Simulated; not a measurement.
# O8Ti2Co4, PBE +U: a self-consistent calculation at fixed positions

Program: an electronic-structure code (development build), plane waves with its own PAW datasets. The cell is a known structure type with other elements put in, at an estimated volume. It was generated, and needn't be a real material.

## Input

Lengths are in Å, energies in eV and positions fractional. Keys for the starting density, mixing and convergence are left out.

```yaml
crystal:
  lattice:
    - [-3.02216607, 3.02216607, 3.89278989]
    - [3.02216607, -3.02216607, 3.89278989]
    - [3.02216607, 3.02216607, -3.89278989]
  atoms:
    - { symbol: O, position: [0.148, 0.4, 0.308] }
    - { symbol: O, position: [0.6, 0.908, 0.748] }
    - { symbol: O, position: [0.092, 0.84, 0.692] }
    - { symbol: O, position: [0.16, 0.852, 0.252] }
    - { symbol: O, position: [0.602, 0.41, 0.752] }
    - { symbol: O, position: [0.15, 0.398, 0.808] }
    - { symbol: O, position: [0.658, 0.85, 0.248] }
    - { symbol: O, position: [0.59, 0.342, 0.192] }
    - { symbol: Ti, position: [0.0, 0.0, 0.0] }
    - { symbol: Ti, position: [0.75, 0.25, 0.5] }
    - { symbol: Co, position: [0.375, 0.65, 0.775] }
    - { symbol: Co, position: [0.35, 0.125, 0.725] }
    - { symbol: Co, position: [0.875, 0.6, 0.225] }
    - { symbol: Co, position: [0.4, 0.625, 0.275] }
kpoints:
  mp_grid: { grid: [4, 4, 4], shift: [0.0, 0.0, 0.0] }
magnetization:
  spin_polarized: true
scf:
  occupations: { method: fermi_dirac, width: 0.0425 }
hamiltonian:
  pseudopotentials: { kind: paw }
  xc: pbe
  hubbard:
    projectors: all-electron-ortho-atomic
    sites:
      - { species: Co, l: d, u_eff: 4.6 }
      - { species: Ti, l: d, u_eff: 6.42 }
basis:
  ecutwfc: 420
```

## Result

- Free energy: -30029.3125 eV per cell, -2144.9509 eV per atom (its zero depends on the PAW datasets)
- Energy extrapolated to zero smearing: -30029.3125 eV per cell
- Valence electrons: 140
- k-points at the start of the run: 36 (the crystal's symmetry wasn't imposed)
- Spin: collinear
- Total spin moment of the cell: about 12.0 μB

Electrons near each atom are the smooth valence density's integral over a sphere (radii in Å: O 0.95, Ti 1.40, Co 1.39). The spheres may overlap, only waves up to 11 Å⁻¹ are summed, and the values aren't ionic charges. The spin moments are the program's own, from other spheres that don't overlap.

| Atom | Electrons | Spin moment, μB |
|---|---|---|
| O 1 | 5.78 | 0.05 |
| O 2 | 5.79 | 0.05 |
| O 3 | 5.79 | 0.05 |
| O 4 | 5.79 | 0.05 |
| O 5 | 5.79 | 0.05 |
| O 6 | 5.78 | 0.05 |
| O 7 | 5.79 | 0.05 |
| O 8 | 5.79 | 0.05 |
| Ti 9 | 11.38 | 0.24 |
| Ti 10 | 11.38 | 0.24 |
| Co 11 | 16.98 | 2.50 |
| Co 12 | 16.99 | 2.50 |
| Co 13 | 16.99 | 2.50 |
| Co 14 | 16.98 | 2.50 |

Long-wave Fourier components of the smooth valence density, as the integral over the cell of the density times exp(-iG·r), in electrons:

| h k l | d, Å | Re | Im |
|---|---|---|---|
| 0 1 0 | 4.774 | -13.7 | 13.7 |
| 0 1 -1 | 4.774 | -13.7 | -13.7 |
| 1 0 0 | 4.774 | -13.7 | -13.7 |
| 1 0 -1 | 4.774 | -13.7 | 13.7 |
| 1 -1 1 | 3.022 | 13.1 | 0.00 |
| 1 -1 -1 | 3.022 | 13.1 | 0.00 |
| 0 2 -1 | 2.878 | 13.3 | 1.59 |
| 1 1 0 | 2.878 | 13.3 | -1.59 |
| 1 1 -2 | 2.878 | 13.3 | -1.58 |
| 2 0 -1 | 2.878 | 13.3 | 1.59 |
| 1 -2 0 | 2.554 | 24.0 | -15.6 |
| 1 -2 1 | 2.554 | 15.7 | 24.0 |
| 2 -1 0 | 2.554 | 15.6 | -24.0 |
| 2 -1 -1 | 2.554 | 24.0 | 15.7 |

This state isn't known to be the ground state.
